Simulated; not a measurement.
# O6Cr2, PBEsol +U with spin-orbit coupling: a self-consistent calculation at fixed positions

Program: an electronic-structure code (development build), plane waves with its own PAW datasets. The cell is strained, with displaced atoms. It was generated, and needn't be a real material.

## Input

Lengths are in Å, energies in eV and positions fractional. Keys for the starting density, mixing and convergence are left out.

```yaml
crystal:
  lattice:
    - [2.45378458, 4.41289155, -0.05272336]
    - [2.42404477, -4.39624741, -0.01579642]
    - [0.08216937, 0.02478338, -5.96081511]
  atoms:
    - { symbol: O, position: [0.14317824, 0.45852054, 0.7457046] }
    - { symbol: O, position: [0.45902092, 0.14277012, 0.25551387] }
    - { symbol: Cr, position: [0.89234013, 0.09644442, 0.75499568], spin: 3, spin_axis: [0.01378, 0.00416, -0.9999] }
    - { symbol: Cr, position: [0.10914584, 0.89553745, 0.25172574], spin: 3, spin_axis: [0.01378, 0.00416, -0.9999] }
    - { symbol: O, position: [0.88379684, 0.88766963, 0.00871038] }
    - { symbol: O, position: [0.87112211, 0.8776634, 0.50644832] }
    - { symbol: O, position: [0.66603338, 0.21015043, 0.75977131] }
    - { symbol: O, position: [0.21049939, 0.65890626, 0.24206794] }
kpoints:
  mp_grid: { grid: [4, 4, 3], shift: [0.0, 0.0, 0.5] }
magnetization:
  noncollinear: true
  spin_orbit: true
scf:
  occupations: { method: cold, width: 0.0104 }
hamiltonian:
  pseudopotentials: { kind: paw_fr }
  xc: pbesol
  hubbard:
    projectors: all-electron-ortho-atomic
    sites: [{ species: Cr, l: d, u_eff: 5.04 }]
basis:
  ecutwfc: 420
```

## Result

- Free energy: -10045.8319 eV per cell, -1255.7290 eV per atom (its zero depends on the PAW datasets)
- Energy extrapolated to zero smearing: -10045.8319 eV per cell
- Valence electrons: 64
- k-points at the start of the run: 48
- Spin: spinor wavefunctions
- Total spin moment of the cell: about (0.0, 0.0, 0.0) μB

Electrons near each atom are the smooth valence density's integral over a sphere (radii in Å: O 0.95, Cr 1.40). The spheres may overlap, only waves up to 11 Å⁻¹ are summed, and the values aren't ionic charges. The spin moments are the program's own, under a smooth weight round each atom that overlaps its neighbours', so an atom can show some of a neighbour's spin and they needn't add up to the total.

| Atom | Electrons | Spin moment (x, y, z), μB |
|---|---|---|
| O 1 | 5.66 | 0.00, 0.00, 0.01 |
| O 2 | 5.73 | 0.00, 0.00, 0.00 |
| Cr 3 | 16.52 | 0.00, 0.00, -0.01 |
| Cr 4 | 16.52 | 0.00, 0.00, -0.01 |
| O 5 | 5.64 | 0.00, 0.00, 0.00 |
| O 6 | 5.62 | 0.00, 0.00, 0.00 |
| O 7 | 5.74 | 0.00, 0.00, 0.00 |
| O 8 | 5.74 | 0.00, 0.00, 0.00 |

Eigenvalues of the Hubbard occupation matrices (spin and orbital together):

- Cr 3 3d: 0.39 0.39 0.41 0.41 0.42 0.42 0.45 0.46 0.49 0.49
- Cr 4 3d: 0.40 0.40 0.41 0.41 0.42 0.42 0.45 0.45 0.48 0.48

Long-wave Fourier components of the smooth valence density, as its integral over the cell times exp(-iG·r), in electrons:

| h k l | d, Å | Re | Im |
|---|---|---|---|
| 0 0 1 | 5.959 | 0.52 | -0.06 |
| 1 -1 0 | 4.404 | 2.01 | 0.45 |
| 1 0 0 | 4.278 | 21.3 | 1.27 |
| 0 1 0 | 4.254 | 21.9 | 1.40 |
| 1 -1 1 | 3.556 | -25.7 | 0.81 |
| 1 -1 -1 | 3.528 | 24.9 | -0.12 |
| 1 0 1 | 3.523 | -18.4 | 4.21 |
| 0 1 1 | 3.496 | 18.3 | -4.04 |
| 0 1 -1 | 3.430 | -17.4 | 3.23 |
| 1 0 -1 | 3.429 | 19.0 | -3.86 |
| 0 0 2 | 2.979 | -26.8 | 0.08 |
| 2 -1 0 | 2.523 | 3.99 | 14.1 |
| 1 -2 0 | 2.508 | 5.20 | -13.2 |
| 1 0 2 | 2.478 | -5.23 | 9.04 |

This state isn't known to be the ground state.
